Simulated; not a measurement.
# Fe2Nb2O8, PBE +U: a self-consistent calculation at fixed positions

Program: an electronic-structure code (development build), plane waves with its own PAW datasets. The cell matches entry 2002235 of the Crystallography Open Database, at 0.963 times its volume per atom.

## Input

Lengths are in Å, energies in eV and positions fractional. Keys for the starting density, mixing and convergence are left out.

```yaml
crystal:
  lattice:
    - [4.93024259, 0.0, 0.0]
    - [0.0, 5.53763425, 0.0]
    - [-0.00479988, 0.0, 4.57963439]
  atoms:
    - { symbol: Fe, position: [0.25, 0.6687, 0.5] }
    - { symbol: Fe, position: [0.75, 0.3313, 0.5] }
    - { symbol: Nb, position: [0.25, 0.1824, 0.0] }
    - { symbol: Nb, position: [0.75, 0.8176, 0.0] }
    - { symbol: O, position: [0.919, 0.116, 0.767] }
    - { symbol: O, position: [0.581, 0.116, 0.233] }
    - { symbol: O, position: [0.081, 0.884, 0.233] }
    - { symbol: O, position: [0.419, 0.884, 0.767] }
    - { symbol: O, position: [0.418, 0.384, 0.738] }
    - { symbol: O, position: [0.082, 0.384, 0.262] }
    - { symbol: O, position: [0.582, 0.616, 0.262] }
    - { symbol: O, position: [0.918, 0.616, 0.738] }
kpoints:
  mp_grid: { grid: [4, 3, 4], shift: [0.0, 0.5, 0.0] }
magnetization:
  spin_polarized: true
scf:
  occupations: { method: cold, width: 0.2669 }
hamiltonian:
  pseudopotentials: { kind: paw }
  xc: pbe
  hubbard:
    projectors: all-electron-ortho-atomic
    sites:
      - { species: Fe, l: d, u_eff: 5.23 }
      - { species: Nb, l: d, u_eff: 3.7 }
basis:
  ecutwfc: 420
```

## Result

- Free energy: -22597.5369 eV per cell, -1883.1281 eV per atom (its zero depends on the PAW datasets)
- Energy extrapolated to zero smearing: -22597.5369 eV per cell
- Valence electrons: 106
- k-points at the start of the run: 26 (the crystal's symmetry wasn't imposed)
- Spin: collinear
- Total spin moment of the cell: about 0.0 μB

Electrons near each atom are the smooth valence density's integral over a sphere (radii in Å: Fe 1.40, Nb 1.40, O 0.95). The spheres may overlap, only waves up to 11 Å⁻¹ are summed, and the values aren't ionic charges. The spin moments are the program's own, from other spheres that don't overlap.

| Atom | Electrons | Spin moment, μB |
|---|---|---|
| Fe 1 | 15.96 | 3.87 |
| Fe 2 | 15.96 | -3.87 |
| Nb 3 | 12.25 | -0.01 |
| Nb 4 | 12.25 | 0.01 |
| O 5 | 5.82 | -0.09 |
| O 6 | 5.82 | -0.09 |
| O 7 | 5.82 | 0.09 |
| O 8 | 5.82 | 0.09 |
| O 9 | 5.85 | -0.02 |
| O 10 | 5.85 | -0.02 |
| O 11 | 5.85 | 0.02 |
| O 12 | 5.85 | 0.02 |

Long-wave Fourier components of the smooth valence density, as its integral over the cell times exp(-iG·r), in electrons:

| h k l | d, Å | Re | Im |
|---|---|---|---|
| 0 1 0 | 5.538 | -5.22 | 0.00 |
| 0 0 1 | 4.580 | -7.37 | 0.00 |
| 1 1 0 | 3.682 | 6.81 | 0.00 |
| 1 -1 0 | 3.682 | -6.81 | 0.00 |
| 0 1 1 | 3.529 | 20.7 | 0.00 |
| 0 1 -1 | 3.529 | 20.7 | 0.00 |
| 1 1 -1 | 2.871 | -29.2 | 0.00 |
| 1 -1 -1 | 2.871 | 29.2 | 0.00 |
| 1 1 1 | 2.869 | -29.2 | 0.00 |
| 1 -1 1 | 2.869 | 29.2 | 0.00 |
| 0 2 0 | 2.769 | -15.3 | 0.00 |
| 2 0 0 | 2.465 | -14.0 | 0.00 |
| 1 2 0 | 2.414 | -9.39 | 0.00 |
| 1 -2 0 | 2.414 | 9.39 | 0.00 |

This state isn't known to be the ground state.
